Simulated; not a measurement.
# YbHg, PBE: a self-consistent calculation at fixed positions

Program: an electronic-structure code (development build), plane waves with its own PAW datasets. The cell is a known structure type with other elements put in, then strained and with its atoms displaced. It was generated, and needn't be a real material.

## Input

Lengths are in Å, energies in eV and positions fractional. Keys for the starting density, mixing and convergence are left out.

```yaml
crystal:
  lattice:
    - [3.565779, -0.085314, -0.00246]
    - [-0.085314, 3.56579, 0.005693]
    - [-0.00246, 0.005693, 3.607998]
  atoms:
    - { symbol: Yb, position: [0.005562, 0.02608, 0.943431] }
    - { symbol: Hg, position: [0.506426, 0.484853, 0.493335] }
kpoints:
  mp_grid: { grid: [5, 5, 5], shift: [0.5, 0.0, 0.5] }
magnetization:
  spin_polarized: false
scf:
  occupations: { method: fermi_dirac }
  lower_state_search: "off"
hamiltonian:
  pseudopotentials: { kind: paw }
  xc: pbe
basis:
  ecutwfc: 420
```

## Result

- Free energy: -27609.3156 eV per cell, -13804.6578 eV per atom (its zero depends on the PAW datasets)
- Energy extrapolated to zero smearing: -27609.2671 eV per cell
- Valence electrons: 44
- k-points at the start of the run: 63
- Spin: not polarised

Electrons near each atom are the smooth valence density's integral over a sphere (radii in Å: Yb 1.40, Hg 1.40). The spheres may overlap, only waves up to 11 Å⁻¹ are summed, and the values aren't ionic charges.

| Atom | Electrons |
|---|---|
| Yb 1 | 22.12 |
| Hg 2 | 18.76 |

Long-wave Fourier components of the smooth valence density, as the integral over the cell of the density times exp(-iG·r), in electrons:

| h k l | d, Å | Re | Im |
|---|---|---|---|
| 0 0 1 | 3.608 | 2.68 | 5.73 |
| 0 1 0 | 3.563 | 3.63 | -4.31 |
| 1 0 0 | 3.563 | 3.80 | -0.06 |
| 1 -1 0 | 2.582 | 25.5 | 0.45 |
| 0 1 1 | 2.539 | 24.9 | 4.25 |
| 1 0 -1 | 2.537 | 24.2 | -6.46 |
| 1 0 1 | 2.534 | 24.5 | 4.64 |
| 0 1 -1 | 2.531 | 23.3 | -6.71 |
| 1 1 0 | 2.461 | 24.3 | -2.27 |
| 1 -1 -1 | 2.103 | 4.14 | -1.37 |
| 1 -1 1 | 2.096 | 2.92 | 6.63 |
| 1 1 1 | 2.034 | 4.21 | 1.14 |
| 1 1 -1 | 2.032 | 2.50 | -6.51 |
| 0 0 2 | 1.804 | 14.4 | 7.40 |

This state isn't known to be the ground state.
